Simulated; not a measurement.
# NaScO2, PBEsol: a self-consistent calculation at fixed positions

Program: an electronic-structure code (development build), plane waves with its own PAW datasets. The cell is strained, with displaced atoms. It was generated, and needn't be a real material.

## Input

Lengths are in Å, energies in eV and positions fractional. Keys for the starting density, mixing and convergence are left out.

```yaml
crystal:
  lattice:
    - [3.132735, -0.018951, 0.004122]
    - [-1.582779, 2.698544, 0.007187]
    - [0.018002, -1.774417, 5.322117]
  atoms:
    - { symbol: Na, position: [0.489317, 0.031452, 0.500556] }
    - { symbol: Sc, position: [0.977786, 0.933896, 0.977343] }
    - { symbol: O, position: [0.243362, 0.526651, 0.787964] }
    - { symbol: O, position: [0.740532, 0.4437, 0.210532] }
kpoints:
  mp_grid: { grid: [7, 7, 4], shift: [0.0, 0.0, 0.5] }
magnetization:
  spin_polarized: false
scf:
  occupations: { method: fermi_dirac }
  lower_state_search: "off"
hamiltonian:
  pseudopotentials: { kind: paw }
  xc: pbesol
basis:
  ecutwfc: 420
```

## Result

- Free energy: -4715.1681 eV per cell, -1178.7920 eV per atom (its zero depends on the PAW datasets)
- Energy extrapolated to zero smearing: -4715.1681 eV per cell
- Valence electrons: 32
- k-points at the start of the run: 98
- Spin: not polarised

Electrons near each atom are the smooth valence density's integral over a sphere (radii in Å: Na 1.40, Sc 1.40, O 0.95). The spheres may overlap, only waves up to 11 Å⁻¹ are summed, and the values aren't ionic charges.

| Atom | Electrons |
|---|---|
| Na 1 | 8.58 |
| Sc 2 | 10.23 |
| O 3 | 5.76 |
| O 4 | 5.67 |

Long-wave Fourier components of the smooth valence density, as the integral over the cell of the density times exp(-iG·r), in electrons:

| h k l | d, Å | Re | Im |
|---|---|---|---|
| 0 0 1 | 5.328 | 3.51 | 1.23 |
| 1 -1 0 | 2.683 | -2.76 | -3.12 |
| 0 0 2 | 2.664 | 4.44 | 1.51 |
| 1 0 0 | 2.658 | -0.79 | 0.34 |
| 0 1 -1 | 2.649 | -0.62 | 2.78 |
| 1 -1 1 | 2.575 | 3.37 | 1.18 |
| 0 1 0 | 2.554 | 3.34 | 0.27 |
| 1 0 -1 | 2.547 | 3.83 | 0.07 |
| 1 -1 -1 | 2.251 | 16.1 | -0.67 |
| 1 0 1 | 2.239 | 17.1 | 2.06 |
| 0 1 -2 | 2.224 | 17.1 | 0.08 |
| 1 -1 2 | 2.071 | -2.49 | -1.33 |
| 0 1 1 | 2.065 | -4.77 | 3.04 |
| 1 0 -2 | 2.054 | -4.12 | -1.12 |

This state isn't known to be the ground state.
